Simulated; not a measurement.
# TbO4H4, r2SCAN: a self-consistent calculation at fixed positions

Program: an electronic-structure code (development build), plane waves with its own PAW datasets. The system is an isolated atom, molecule or cluster in a periodic box.

## Input

Lengths are in Å, energies in eV and positions fractional. Keys for the starting density, mixing and convergence are left out.

```yaml
crystal:
  lattice:
    - [16.484716, 0.0, 0.0]
    - [0.0, 16.335156, 0.0]
    - [0.0, 0.0, 14.717121]
  atoms:
    - { symbol: Tb, position: [0.494491701, 0.47626824, 0.472582554] }
    - { symbol: O, position: [0.567246926, 0.34476447, 0.547270047] }
    - { symbol: H, position: [0.583835277, 0.35656758, 0.61401959] }
    - { symbol: O, position: [0.626517716, 0.518893406, 0.387804995] }
    - { symbol: H, position: [0.658363474, 0.549300941, 0.425708093] }
    - { symbol: O, position: [0.423785437, 0.600654152, 0.382668675] }
    - { symbol: H, position: [0.418142945, 0.65523553, 0.424269874] }
    - { symbol: O, position: [0.352676446, 0.439450223, 0.550731476] }
    - { symbol: H, position: [0.341636526, 0.462515067, 0.617331325] }
kpoints:
  mp_grid: { grid: [1, 1, 1], shift: [0.0, 0.0, 0.0] }
magnetization:
  spin_polarized: false
scf:
  occupations: { method: fermi_dirac }
  lower_state_search: standard
hamiltonian:
  pseudopotentials: { kind: paw }
  xc: r2scan
basis:
  ecutwfc: 500
```

## Result

- Free energy: -12284.3879 eV per cell, -1364.9320 eV per atom (its zero depends on the PAW datasets)
- Energy extrapolated to zero smearing: -12284.2358 eV per cell
- Valence electrons: 47
- k-points at the start of the run: 1
- Spin: not polarised

Electrons near each atom are the smooth valence density's integral over a sphere (radii in Å: Tb 1.40, O 0.95, H 0.66). The spheres may overlap, only waves up to 11 Å⁻¹ are summed, and the values aren't ionic charges.

| Atom | Electrons |
|---|---|
| Tb 1 | 16.42 |
| O 2 | 5.60 |
| H 3 | 0.89 |
| O 4 | 5.75 |
| H 5 | 1.21 |
| O 6 | 5.56 |
| H 7 | 0.80 |
| O 8 | 5.58 |
| H 9 | 0.84 |

Long-wave Fourier components of the smooth valence density, as its integral over the cell times exp(-iG·r), in electrons:

| h k l | d, Å | Re | Im |
|---|---|---|---|
| 1 0 0 | 16.485 | -39.6 | -1.45 |
| 0 1 0 | 16.335 | -40.8 | -5.67 |
| 0 0 1 | 14.717 | -41.6 | -7.27 |
| 1 1 0 | 11.603 | 36.0 | 6.51 |
| 1 -1 0 | 11.603 | 32.6 | -3.16 |
| 1 0 1 | 10.979 | 37.3 | 8.05 |
| 1 0 -1 | 10.979 | 33.2 | -4.90 |
| 0 1 1 | 10.934 | 42.0 | 13.6 |
| 0 1 -1 | 10.934 | 30.3 | -1.00 |
| 1 1 1 | 9.112 | -39.3 | -14.4 |
| 1 1 -1 | 9.112 | -24.5 | -0.05 |
| 1 -1 1 | 9.112 | -27.4 | -2.24 |
| 1 -1 -1 | 9.112 | -31.4 | 9.22 |
| 2 0 0 | 8.242 | 22.5 | 1.26 |

This state isn't known to be the ground state.
